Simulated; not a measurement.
# Cs2HSe2O6, PBE: a self-consistent calculation at fixed positions

Program: an electronic-structure code (development build), plane waves with its own PAW datasets. The cell is a known structure type with other elements put in, then strained and with its atoms displaced. It was generated, and needn't be a real material.

## Input

Lengths are in Å, energies in eV and positions fractional. Keys for the starting density, mixing and convergence are left out.

```yaml
crystal:
  lattice:
    - [3.125355, 5.250361, -0.014056]
    - [-2.910148, 5.126112, -0.121831]
    - [0.047697, -3.545765, 6.443445]
  atoms:
    - { symbol: Cs, position: [0.198281, 0.191099, 0.562901] }
    - { symbol: Cs, position: [0.79307, 0.781107, 0.368317] }
    - { symbol: H, position: [0.993731, 0.012087, 0.023477] }
    - { symbol: Se, position: [0.644254, 0.633296, 0.887379] }
    - { symbol: Se, position: [0.356324, 0.381307, 0.110625] }
    - { symbol: O, position: [0.720348, 0.297568, 0.751655] }
    - { symbol: O, position: [0.744417, 0.721345, 0.745353] }
    - { symbol: O, position: [0.268363, 0.73736, 0.764213] }
    - { symbol: O, position: [0.256666, 0.71908, 0.245171] }
    - { symbol: O, position: [0.748052, 0.247234, 0.237086] }
    - { symbol: O, position: [0.258677, 0.259162, 0.252418] }
kpoints:
  mp_grid: { grid: [4, 4, 3], shift: [0.0, 0.5, 0.5] }
magnetization:
  spin_polarized: false
scf:
  occupations: { method: fermi_dirac }
  lower_state_search: "off"
hamiltonian:
  pseudopotentials: { kind: paw }
  xc: pbe
basis:
  ecutwfc: 420
```

## Result

- Free energy: -25690.6852 eV per cell, -2335.5168 eV per atom (its zero depends on the PAW datasets)
- Energy extrapolated to zero smearing: -25690.5460 eV per cell
- Valence electrons: 87
- k-points at the start of the run: 24
- Spin: not polarised

Electrons near each atom are the smooth valence density's integral over a sphere (radii in Å: Cs 1.40, H 0.66, Se 1.40, O 0.95). The spheres may overlap, only waves up to 11 Å⁻¹ are summed, and the values aren't ionic charges.

| Atom | Electrons |
|---|---|
| Cs 1 | 6.74 |
| Cs 2 | 6.74 |
| H 3 | 0.30 |
| Se 4 | 16.13 |
| Se 5 | 15.67 |
| O 6 | 5.65 |
| O 7 | 5.59 |
| O 8 | 5.42 |
| O 9 | 5.67 |
| O 10 | 5.42 |
| O 11 | 5.50 |

Long-wave Fourier components of the smooth valence density, as its integral over the cell times exp(-iG·r), in electrons:

| h k l | d, Å | Re | Im |
|---|---|---|---|
| 0 0 1 | 6.393 | 12.5 | -2.36 |
| 1 0 0 | 5.142 | -14.8 | 0.12 |
| 1 1 -1 | 5.039 | -16.8 | 0.61 |
| 0 1 0 | 4.891 | -18.9 | 1.10 |
| 1 0 -1 | 4.609 | 3.76 | 2.73 |
| 0 1 -1 | 4.603 | 1.13 | 3.04 |
| 1 1 0 | 4.508 | -0.71 | -1.25 |
| 1 0 1 | 3.592 | -29.7 | -0.84 |
| 1 1 -2 | 3.570 | -30.5 | 1.24 |
| 0 1 1 | 3.423 | -29.5 | 0.07 |
| 0 0 2 | 3.197 | -21.2 | 0.61 |
| 0 1 -2 | 3.139 | 23.5 | -2.82 |
| 1 0 -2 | 3.082 | 21.0 | -2.44 |
| 2 1 -1 | 3.054 | 19.0 | -0.69 |

This state isn't known to be the ground state.
